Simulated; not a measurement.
# In4N4, PBE: a self-consistent calculation at fixed positions

Program: an electronic-structure code (development build), plane waves with its own PAW datasets. The cell is strained, with displaced atoms. It was generated, and needn't be a real material.

## Input

Lengths are in Å, energies in eV and positions fractional. Keys for the starting density, mixing and convergence are left out.

```yaml
crystal:
  lattice:
    - [5.14968, 2.97531, 0.012762]
    - [-1.71281, 2.968814, -0.005449]
    - [0.014672, -0.001668, 5.525722]
  atoms:
    - { symbol: In, position: [0.161733, 0.507322, 0.993273] }
    - { symbol: In, position: [0.666422, 0.999303, 0.990195] }
    - { symbol: In, position: [0.340561, 0.007164, 0.508281] }
    - { symbol: In, position: [0.825133, 0.521403, 0.508154] }
    - { symbol: "N", position: [0.174494, 0.505844, 0.391915] }
    - { symbol: "N", position: [0.66176, 0.991199, 0.373882] }
    - { symbol: "N", position: [0.322136, 0.004367, 0.882526] }
    - { symbol: "N", position: [0.842418, 0.500019, 0.887717] }
kpoints:
  mp_grid: { grid: [3, 5, 3], shift: [0.0, 0.0, 0.5] }
magnetization:
  spin_polarized: false
scf:
  occupations: { method: fermi_dirac, width: 0.1266 }
  lower_state_search: "off"
hamiltonian:
  pseudopotentials: { kind: paw }
  xc: pbe
basis:
  ecutwfc: 420
```

## Result

- Free energy: -23925.1310 eV per cell, -2990.6414 eV per atom (its zero depends on the PAW datasets)
- Energy extrapolated to zero smearing: -23925.1291 eV per cell
- Valence electrons: 72
- k-points at the start of the run: 23
- Spin: not polarised

Electrons near each atom are the smooth valence density's integral over a sphere (radii in Å: In 1.40, N 1.02). The spheres may overlap, only waves up to 11 Å⁻¹ are summed, and the values aren't ionic charges.

| Atom | Electrons |
|---|---|
| In 1 | 12.04 |
| In 2 | 11.91 |
| In 3 | 12.05 |
| In 4 | 11.90 |
| N 5 | 4.92 |
| N 6 | 4.98 |
| N 7 | 5.01 |
| N 8 | 5.03 |

Long-wave Fourier components of the smooth valence density, as the integral over the cell of the density times exp(-iG·r), in electrons:

| h k l | d, Å | Re | Im |
|---|---|---|---|
| 1 0 0 | 5.947 | -0.45 | 0.17 |
| 0 0 1 | 5.526 | 0.05 | 2.09 |
| 1 0 1 | 4.057 | 1.74 | 0.48 |
| 1 0 -1 | 4.040 | 1.17 | -0.53 |
| 0 1 0 | 3.428 | 0.07 | 1.41 |
| 2 0 0 | 2.974 | -21.8 | -0.33 |
| 1 1 0 | 2.970 | -23.1 | 0.71 |
| 1 -1 0 | 2.969 | -21.0 | -0.88 |
| 0 1 -1 | 2.917 | -0.11 | -0.53 |
| 0 1 1 | 2.909 | 0.35 | -0.62 |
| 0 0 2 | 2.763 | 29.4 | 13.0 |
| 2 0 1 | 2.623 | -6.61 | -16.0 |
| 1 -1 1 | 2.621 | 5.69 | 14.6 |
| 1 1 -1 | 2.617 | -6.13 | 15.3 |

This state isn't known to be the ground state.
